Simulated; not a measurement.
# C4B4Se2, BLYP: a self-consistent calculation at fixed positions

Program: an electronic-structure code (development build), plane waves with its own PAW datasets. The cell is a known structure type with other elements put in, then strained and with its atoms displaced. It was generated, and needn't be a real material.

## Input

Lengths are in Å, energies in eV and positions fractional. Keys for the starting density, mixing and convergence are left out.

```yaml
crystal:
  lattice:
    - [5.217721, -0.084368, -0.021439]
    - [-0.084368, 5.303383, -0.010284]
    - [-0.015003, -0.007196, 3.727709]
  atoms:
    - { symbol: C, position: [0.175305, 0.663476, 0.513009] }
    - { symbol: C, position: [0.323849, 0.145386, 0.499279] }
    - { symbol: C, position: [0.829963, 0.34692, 0.488605] }
    - { symbol: C, position: [0.656161, 0.834544, 0.503916] }
    - { symbol: B, position: [0.351298, 0.869882, 0.472348] }
    - { symbol: B, position: [0.153408, 0.347157, 0.50787] }
    - { symbol: B, position: [0.648482, 0.120622, 0.498358] }
    - { symbol: B, position: [0.860087, 0.625134, 0.491647] }
    - { symbol: Se, position: [0.008354, 0.020859, 0.006889] }
    - { symbol: Se, position: [0.502209, 0.498987, 0.032792] }
kpoints:
  mp_grid: { grid: [4, 4, 5], shift: [0.0, 0.5, 0.5] }
magnetization:
  spin_polarized: false
scf:
  occupations: { method: fermi_dirac, width: 0.0728 }
  lower_state_search: "off"
hamiltonian:
  pseudopotentials: { kind: paw }
  xc: blyp
basis:
  ecutwfc: 420
```

## Result

- Free energy: -12582.5716 eV per cell, -1258.2572 eV per atom (its zero depends on the PAW datasets)
- Energy extrapolated to zero smearing: -12582.5466 eV per cell
- Valence electrons: 60
- k-points at the start of the run: 40
- Spin: not polarised

Electrons near each atom are the smooth valence density's integral over a sphere (radii in Å: C 1.06, B 1.15, Se 1.40). The spheres may overlap, only waves up to 11 Å⁻¹ are summed, and the values aren't ionic charges.

| Atom | Electrons |
|---|---|
| C 1 | 4.22 |
| C 2 | 4.39 |
| C 3 | 4.29 |
| C 4 | 4.25 |
| B 5 | 4.15 |
| B 6 | 3.68 |
| B 7 | 3.73 |
| B 8 | 3.77 |
| Se 9 | 14.77 |
| Se 10 | 14.75 |

Long-wave Fourier components of the smooth valence density, as its integral over the cell times exp(-iG·r), in electrons:

| h k l | d, Å | Re | Im |
|---|---|---|---|
| 0 1 0 | 5.301 | 0.28 | -1.66 |
| 1 0 0 | 5.216 | -0.21 | -0.91 |
| 1 -1 0 | 3.779 | 18.5 | 0.61 |
| 0 0 1 | 3.728 | 5.47 | -3.22 |
| 1 1 0 | 3.660 | 18.2 | -3.29 |
| 0 1 -1 | 3.055 | 0.04 | -3.30 |
| 1 0 -1 | 3.045 | 0.17 | -2.02 |
| 0 1 1 | 3.043 | -0.32 | -0.06 |
| 1 0 1 | 3.021 | 0.56 | 1.69 |
| 1 -1 -1 | 2.658 | 24.0 | 2.95 |
| 0 2 0 | 2.651 | 15.7 | -2.57 |
| 1 -1 1 | 2.650 | 23.5 | -1.57 |
| 1 1 -1 | 2.623 | 23.8 | 1.35 |
| 2 0 0 | 2.608 | 14.0 | -1.37 |

This state isn't known to be the ground state.
